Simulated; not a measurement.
# C4Cd4S4N4, PBE: a self-consistent calculation at fixed positions

Program: an electronic-structure code (development build), plane waves with its own PAW datasets. The cell is a known structure type with other elements put in, then strained and with its atoms displaced. It was generated, and needn't be a real material.

## Input

Lengths are in Å, energies in eV and positions fractional. Keys for the starting density, mixing and convergence are left out.

```yaml
crystal:
  lattice:
    - [4.522754, 4.133535, 0.004553]
    - [4.502932, -4.111771, 0.002131]
    - [0.511528, -0.001231, -8.430244]
  atoms:
    - { symbol: C, position: [0.551861, 0.181156, 0.899859] }
    - { symbol: C, position: [0.289251, 0.962533, 0.582502] }
    - { symbol: C, position: [0.437145, 0.829087, 0.078775] }
    - { symbol: C, position: [0.69033, 0.075937, 0.409607] }
    - { symbol: Cd, position: [0.764902, 0.527239, 0.611439] }
    - { symbol: Cd, position: [0.973586, 0.769875, 0.905679] }
    - { symbol: Cd, position: [0.262566, 0.469465, 0.396991] }
    - { symbol: Cd, position: [0.042132, 0.253489, 0.096266] }
    - { symbol: S, position: [0.73891, 0.29043, 0.295752] }
    - { symbol: S, position: [0.181385, 0.77164, 0.217468] }
    - { symbol: S, position: [0.285342, 0.706496, 0.703813] }
    - { symbol: S, position: [0.811107, 0.244044, 0.80844] }
    - { symbol: "N", position: [0.344946, 0.233104, 0.945345] }
    - { symbol: "N", position: [0.266201, 0.139756, 0.539143] }
    - { symbol: "N", position: [0.632424, 0.755793, 0.030614] }
    - { symbol: "N", position: [0.747491, 0.879496, 0.444915] }
kpoints:
  mp_grid: { grid: [3, 3, 2], shift: [0.0, 0.0, 0.5] }
magnetization:
  spin_polarized: false
scf:
  occupations: { method: fermi_dirac }
  lower_state_search: "off"
hamiltonian:
  pseudopotentials: { kind: paw }
  xc: pbe
basis:
  ecutwfc: 420
```

## Result

- Free energy: -39155.7246 eV per cell, -2447.2328 eV per atom (its zero depends on the PAW datasets)
- Energy extrapolated to zero smearing: -39155.6435 eV per cell
- Valence electrons: 140
- k-points at the start of the run: 9
- Spin: not polarised

Electrons near each atom are the smooth valence density's integral over a sphere (radii in Å: C 1.06, Cd 1.40, S 1.32, N 1.02). The spheres may overlap, only waves up to 11 Å⁻¹ are summed, and the values aren't ionic charges.

| Atom | Electrons |
|---|---|
| C 1 | 4.13 |
| C 2 | 4.79 |
| C 3 | 4.10 |
| C 4 | 4.63 |
| Cd 5 | 18.67 |
| Cd 6 | 18.62 |
| Cd 7 | 18.68 |
| Cd 8 | 18.70 |
| S 9 | 5.70 |
| S 10 | 5.28 |
| S 11 | 5.34 |
| S 12 | 5.47 |
| N 13 | 4.97 |
| N 14 | 5.41 |
| N 15 | 5.01 |
| N 16 | 5.09 |

Long-wave Fourier components of the smooth valence density, as its integral over the cell times exp(-iG·r), in electrons:

| h k l | d, Å | Re | Im |
|---|---|---|---|
| 0 0 1 | 8.431 | 1.65 | 0.77 |
| 1 0 0 | 6.097 | 22.8 | -2.18 |
| 0 1 0 | 6.068 | -18.5 | -1.68 |
| 1 0 1 | 5.037 | 2.06 | 0.08 |
| 0 1 1 | 5.023 | 3.95 | 0.97 |
| 1 0 -1 | 4.849 | 38.2 | -0.87 |
| 0 1 -1 | 4.832 | 36.8 | 1.06 |
| 1 1 0 | 4.505 | -9.29 | 0.29 |
| 0 0 2 | 4.215 | 24.7 | 2.76 |
| 1 -1 0 | 4.123 | 3.99 | -0.83 |
| 1 1 1 | 4.076 | 2.68 | -2.13 |
| 1 1 -1 | 3.878 | -4.41 | -1.47 |
| 1 -1 -1 | 3.704 | -33.9 | 1.24 |
| 1 -1 1 | 3.703 | 38.7 | 0.12 |

This state isn't known to be the ground state.
